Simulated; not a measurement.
# Pd2La2Mg4, PBE with spin-orbit coupling: a self-consistent calculation at fixed positions

Program: an electronic-structure code (development build), plane waves with its own PAW datasets. The cell is a known structure type with other elements put in, at an estimated volume. It was generated, and needn't be a real material.

## Input

Lengths are in Å, energies in eV and positions fractional. Keys for the starting density, mixing and convergence are left out.

```yaml
crystal:
  lattice:
    - [4.413444, 0.0, 0.0]
    - [2.206722, -5.183141, 0.0]
    - [0.0, 0.0, -7.906178]
  atoms:
    - { symbol: Pd, position: [0.77164, 0.45672, 0.75], spin: 1, spin_axis: [0.0, 0.0, -1.0] }
    - { symbol: Pd, position: [0.22836, 0.54328, 0.25], spin: 1, spin_axis: [0.0, 0.0, -1.0] }
    - { symbol: La, position: [0.05961, 0.88078, 0.75] }
    - { symbol: La, position: [0.94039, 0.11922, 0.25] }
    - { symbol: Mg, position: [0.35019, 0.29962, 0.9447] }
    - { symbol: Mg, position: [0.64981, 0.70038, 0.4447] }
    - { symbol: Mg, position: [0.64981, 0.70038, 0.0553] }
    - { symbol: Mg, position: [0.35019, 0.29962, 0.5553] }
kpoints:
  mp_grid: { grid: [5, 4, 3], shift: [0.5, 0.0, 0.0] }
magnetization:
  noncollinear: true
  spin_orbit: true
scf:
  occupations: { method: fermi_dirac }
hamiltonian:
  pseudopotentials: { kind: paw_fr }
  xc: pbe
basis:
  ecutwfc: 420
```

## Result

- Free energy: -34160.1952 eV per cell, -4270.0244 eV per atom (its zero depends on the PAW datasets)
- Energy extrapolated to zero smearing: -34160.1123 eV per cell
- Valence electrons: 98
- k-points at the start of the run: 22
- Spin: spinor wavefunctions, with every site's spin moment under 0.01 μB

Electrons near each atom are the smooth valence density's integral over a sphere (radii in Å: Pd 1.40, La 1.40, Mg 1.40). The spheres may overlap, only waves up to 11 Å⁻¹ are summed, and the values aren't ionic charges.

| Atom | Electrons |
|---|---|
| Pd 1 | 17.36 |
| Pd 2 | 17.36 |
| La 3 | 8.23 |
| La 4 | 8.23 |
| Mg 5 | 9.06 |
| Mg 6 | 9.06 |
| Mg 7 | 9.06 |
| Mg 8 | 9.06 |

Long-wave Fourier components of the smooth valence density, as its integral over the cell times exp(-iG·r), in electrons:

| h k l | d, Å | Re | Im |
|---|---|---|---|
| 0 1 0 | 5.183 | -29.4 | 0.00 |
| 0 1 1 | 4.335 | 9.65 | 0.00 |
| 0 1 -1 | 4.335 | -9.65 | 0.00 |
| 1 0 0 | 4.061 | -3.92 | 0.00 |
| 1 1 0 | 4.061 | -3.92 | 0.00 |
| 0 0 2 | 3.953 | -15.1 | 0.00 |
| 1 0 1 | 3.612 | -14.0 | 0.00 |
| 1 0 -1 | 3.612 | 14.0 | 0.00 |
| 1 1 1 | 3.612 | 14.0 | 0.00 |
| 1 1 -1 | 3.612 | -14.0 | 0.00 |
| 0 1 2 | 3.143 | 10.2 | 0.00 |
| 0 1 -2 | 3.143 | 10.2 | 0.00 |
| 1 0 2 | 2.833 | -22.2 | 0.00 |
| 1 0 -2 | 2.833 | -22.2 | 0.00 |

This state isn't known to be the ground state.
